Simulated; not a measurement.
# Se8Na16, a composed functional: a self-consistent calculation at fixed positions

Program: an electronic-structure code (development build), plane waves with its own PAW datasets. The cell is a slab in vacuum. It was generated, and needn't be a real material.

## Input

Lengths are in Å, energies in eV and positions fractional. Keys for the starting density, mixing and convergence are left out.

```yaml
crystal:
  lattice:
    - [6.000565, 0.0, 0.0]
    - [-2.647424, 4.859287, 0.0]
    - [0.0, 0.0, 36.7175608]
  atoms:
    - { symbol: Se, position: [0.982946, 0.549286, 0.31572829] }
    - { symbol: Se, position: [0.979937, 0.116246, 0.45575228] }
    - { symbol: Se, position: [0.056167, 0.664935, 0.60018057] }
    - { symbol: Se, position: [0.941003, 0.143157, 0.75041272] }
    - { symbol: Se, position: [0.978359, 0.063459, 0.31306056] }
    - { symbol: Se, position: [0.008316, 0.672926, 0.45049663] }
    - { symbol: Se, position: [0.041946, 0.18264, 0.60190907] }
    - { symbol: Se, position: [0.976613, 0.653517, 0.74584396] }
    - { symbol: Na, position: [0.84258, 0.744675, 0.23149686] }
    - { symbol: Na, position: [0.807822, 0.193427, 0.38908482] }
    - { symbol: Na, position: [0.79951, 0.794797, 0.52966187] }
    - { symbol: Na, position: [0.798469, 0.350082, 0.67513661] }
    - { symbol: Na, position: [0.48609, 0.598368, 0.32994167] }
    - { symbol: Na, position: [0.531574, 0.161092, 0.47666361] }
    - { symbol: Na, position: [0.504112, 0.620484, 0.62873875] }
    - { symbol: Na, position: [0.494473, 0.188881, 0.76850314] }
    - { symbol: Na, position: [0.190073, 0.363755, 0.23736038] }
    - { symbol: Na, position: [0.182759, 0.912183, 0.38372921] }
    - { symbol: Na, position: [0.171668, 0.450013, 0.5191796] }
    - { symbol: Na, position: [0.177808, 0.04115, 0.67377655] }
    - { symbol: Na, position: [0.493521, 0.155259, 0.28549885] }
    - { symbol: Na, position: [0.480515, 0.602755, 0.42335496] }
    - { symbol: Na, position: [0.458738, 0.159144, 0.57437235] }
    - { symbol: Na, position: [0.478985, 0.664495, 0.72013169] }
kpoints:
  mp_grid: { grid: [4, 4, 1], shift: [0.0, 0.5, 0.0] }
magnetization:
  spin_polarized: false
scf:
  occupations: { method: cold, width: 0.0675 }
  lower_state_search: "off"
hamiltonian:
  pseudopotentials: { kind: paw }
  xc: { exchange: rpbe, correlation: pbe }
efield:
  axis: 3
  dipole_correction: true
basis:
  ecutwfc: 420
```

## Result

- Free energy: -67636.6108 eV per cell, -2818.1921 eV per atom (its zero depends on the PAW datasets)
- Energy extrapolated to zero smearing: -67636.6065 eV per cell
- Valence electrons: 272
- k-points at the start of the run: 8
- Spin: not polarised

Electrons near each atom are the smooth valence density's integral over a sphere (radii in Å: Se 1.40, Na 1.40). The spheres may overlap, only waves up to 11 Å⁻¹ are summed, and the values aren't ionic charges.

| Atom | Electrons |
|---|---|
| Se 1 | 14.95 |
| Se 2 | 15.04 |
| Se 3 | 14.96 |
| Se 4 | 14.90 |
| Se 5 | 14.95 |
| Se 6 | 15.01 |
| Se 7 | 14.99 |
| Se 8 | 14.91 |
| Na 9 | 8.19 |
| Na 10 | 8.29 |
| Na 11 | 8.22 |
| Na 12 | 8.24 |
| Na 13 | 8.27 |
| Na 14 | 8.26 |
| Na 15 | 8.26 |
| Na 16 | 8.20 |
| Na 17 | 8.22 |
| Na 18 | 8.30 |
| Na 19 | 8.24 |
| Na 20 | 8.25 |
| Na 21 | 8.22 |
| Na 22 | 8.26 |
| Na 23 | 8.28 |
| Na 24 | 8.25 |

Long-wave Fourier components of the smooth valence density, as its integral over the cell times exp(-iG·r), in electrons:

| h k l | d, Å | Re | Im |
|---|---|---|---|
| 0 0 1 | 36.718 | -145 | 7.52 |
| 0 0 2 | 18.359 | -37.3 | 7.79 |
| 0 0 3 | 12.239 | 38.9 | -14.0 |
| 0 0 4 | 9.179 | 32.0 | -7.54 |
| 0 0 5 | 7.343 | -5.84 | 7.15 |
| 0 0 6 | 6.120 | -43.0 | 42.7 |
| 1 0 0 | 5.269 | 72.2 | -0.05 |
| 0 0 7 | 5.245 | 18.9 | -75.0 |
| 1 0 1 | 5.216 | -38.6 | 4.22 |
| 1 0 -1 | 5.216 | -39.4 | 6.37 |
| 1 0 2 | 5.065 | -18.5 | -4.15 |
| 1 0 -2 | 5.065 | 1.51 | -12.3 |
| 1 -1 0 | 4.939 | 10.2 | -2.51 |
| 1 -1 1 | 4.895 | 1.99 | -9.77 |

This state isn't known to be the ground state.
